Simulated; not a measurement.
# NaBeH3, a composed functional: a self-consistent calculation at fixed positions

Program: an electronic-structure code (development build), plane waves with its own PAW datasets. The cell matches entry 4343940 of the Crystallography Open Database, at 1.039 times its volume per atom.

## Input

Lengths are in Å, energies in eV and positions fractional. Keys for the starting density, mixing and convergence are left out.

```yaml
crystal:
  lattice:
    - [3.308139, 0.0, 0.0]
    - [0.0, 3.308139, 0.0]
    - [0.0, 0.0, 3.308139]
  atoms:
    - { symbol: Na, position: [0.5, 0.5, 0.5] }
    - { symbol: Be, position: [0.0, 0.0, 0.0] }
    - { symbol: H, position: [0.0, 0.0, 0.5] }
    - { symbol: H, position: [0.5, 0.0, 0.0] }
    - { symbol: H, position: [0.0, 0.5, 0.0] }
kpoints:
  mp_grid: { grid: [5, 5, 5], shift: [0.5, 0.5, 0.5] }
magnetization:
  spin_polarized: false
scf:
  occupations: { method: cold, width: 0.1954 }
  lower_state_search: "off"
hamiltonian:
  pseudopotentials: { kind: paw }
  xc:
    exchange: { pbe: { weight: 1.0, kappa: 0.566, mu: 0.1003 } }
    correlation: lda
basis:
  ecutwfc: 420
```

## Result

- Free energy: -1622.3795 eV per cell, -324.4759 eV per atom (its zero depends on the PAW datasets)
- Energy extrapolated to zero smearing: -1622.3795 eV per cell
- Valence electrons: 14
- k-points at the start of the run: 10
- Spin: not polarised

Electrons near each atom are the smooth valence density's integral over a sphere (radii in Å: Na 1.40, Be 1.31, H 0.66). The spheres may overlap, only waves up to 11 Å⁻¹ are summed, and the values aren't ionic charges.

| Atom | Electrons |
|---|---|
| Na 1 | 8.44 |
| Be 2 | 2.14 |
| H 3 | 0.71 |
| H 4 | 0.71 |
| H 5 | 0.71 |

Long-wave Fourier components of the smooth valence density, as its integral over the cell times exp(-iG·r), in electrons:

| h k l | d, Å | Re | Im |
|---|---|---|---|
| 0 0 1 | 3.308 | -5.44 | 0.00 |
| 0 1 0 | 3.308 | -5.44 | 0.00 |
| 1 0 0 | 3.308 | -5.44 | 0.00 |
| 0 1 1 | 2.339 | 5.47 | 0.00 |
| 0 1 -1 | 2.339 | 5.47 | 0.00 |
| 1 0 1 | 2.339 | 5.47 | 0.00 |
| 1 0 -1 | 2.339 | 5.47 | 0.00 |
| 1 1 0 | 2.339 | 5.47 | 0.00 |
| 1 -1 0 | 2.339 | 5.47 | 0.00 |
| 1 1 1 | 1.910 | -6.52 | 0.00 |
| 1 1 -1 | 1.910 | -6.52 | 0.00 |
| 1 -1 1 | 1.910 | -6.52 | 0.00 |
| 1 -1 -1 | 1.910 | -6.52 | 0.00 |
| 0 0 2 | 1.654 | 5.51 | 0.00 |

This state isn't known to be the ground state.
